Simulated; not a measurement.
# S8Re4Cu4, a composed functional: a self-consistent calculation at fixed positions

Program: an electronic-structure code (development build), plane waves with its own PAW datasets. The cell is disordered. It was generated, and needn't be a real material.

## Input

Lengths are in Å, energies in eV and positions fractional. Keys for the starting density, mixing and convergence are left out.

```yaml
crystal:
  lattice:
    - [7.700427, -0.682842, -0.081523]
    - [-0.942852, 5.536388, -0.625673]
    - [-0.433823, -0.700365, 6.855211]
  atoms:
    - { symbol: S, position: [0.160617, 0.261327, 0.90811] }
    - { symbol: S, position: [0.551238, 0.18772, 0.472291] }
    - { symbol: S, position: [0.254805, 0.248908, 0.241072] }
    - { symbol: S, position: [0.522793, 0.083928, 0.088608] }
    - { symbol: S, position: [0.841621, 0.366783, 0.706481] }
    - { symbol: S, position: [0.117712, 0.685813, 0.913522] }
    - { symbol: S, position: [0.777943, 0.551828, 0.439017] }
    - { symbol: S, position: [0.069333, 0.900232, 0.618996] }
    - { symbol: Re, position: [0.77566, 0.829626, 0.81094] }
    - { symbol: Re, position: [0.407389, 0.875014, 0.701997] }
    - { symbol: Re, position: [0.882979, 0.359709, 0.093244] }
    - { symbol: Re, position: [0.835068, 0.016165, 0.37398] }
    - { symbol: Cu, position: [0.147795, 0.397539, 0.576188] }
    - { symbol: Cu, position: [0.475493, 0.409273, 0.804465] }
    - { symbol: Cu, position: [0.526349, 0.606276, 0.206126] }
    - { symbol: Cu, position: [0.224599, 0.760775, 0.285576] }
kpoints:
  mp_grid: { grid: [3, 4, 3], shift: [0.0, 0.0, 0.5] }
magnetization:
  spin_polarized: false
scf:
  occupations: { method: fermi_dirac }
  lower_state_search: "off"
hamiltonian:
  pseudopotentials: { kind: paw }
  xc: { exchange: { rpbe: 0.71, b88: 0.29 }, correlation: lda }
total_charge: 2
basis:
  ecutwfc: 420
```

## Result

- Free energy: -77937.7342 eV per cell, -4871.1084 eV per atom (its zero depends on the PAW datasets)
- Energy extrapolated to zero smearing: -77937.4558 eV per cell
- Valence electrons: 182
- k-points at the start of the run: 19
- Spin: not polarised

Electrons near each atom are the smooth valence density's integral over a sphere (radii in Å: S 1.32, Re 1.40, Cu 1.40). The spheres may overlap, only waves up to 11 Å⁻¹ are summed, and the values aren't ionic charges.

| Atom | Electrons |
|---|---|
| S 1 | 5.22 |
| S 2 | 5.23 |
| S 3 | 5.11 |
| S 4 | 5.08 |
| S 5 | 5.31 |
| S 6 | 5.20 |
| S 7 | 5.35 |
| S 8 | 5.27 |
| Re 9 | 13.03 |
| Re 10 | 13.08 |
| Re 11 | 13.10 |
| Re 12 | 13.10 |
| Cu 13 | 18.28 |
| Cu 14 | 18.20 |
| Cu 15 | 18.11 |
| Cu 16 | 18.10 |

Long-wave Fourier components of the smooth valence density, as its integral over the cell times exp(-iG·r), in electrons:

| h k l | d, Å | Re | Im |
|---|---|---|---|
| 1 0 0 | 7.428 | -9.49 | -9.11 |
| 0 0 1 | 6.718 | -7.81 | 1.70 |
| 0 1 0 | 5.332 | -22.0 | 6.21 |
| 1 0 -1 | 5.310 | -13.5 | 14.7 |
| 1 -1 0 | 5.022 | 2.27 | 20.1 |
| 0 1 -1 | 4.719 | -22.1 | 0.53 |
| 1 0 1 | 4.708 | -11.3 | 7.54 |
| 1 -1 1 | 4.295 | 10.4 | 3.31 |
| 1 1 0 | 3.865 | 13.9 | 0.65 |
| 1 -1 -1 | 3.796 | 1.27 | -23.8 |
| 0 1 1 | 3.786 | 6.30 | -1.99 |
| 1 1 -1 | 3.731 | 21.2 | 17.9 |
| 2 0 0 | 3.714 | 0.41 | 2.54 |
| 2 -1 0 | 3.527 | -21.5 | 30.6 |

This state isn't known to be the ground state.
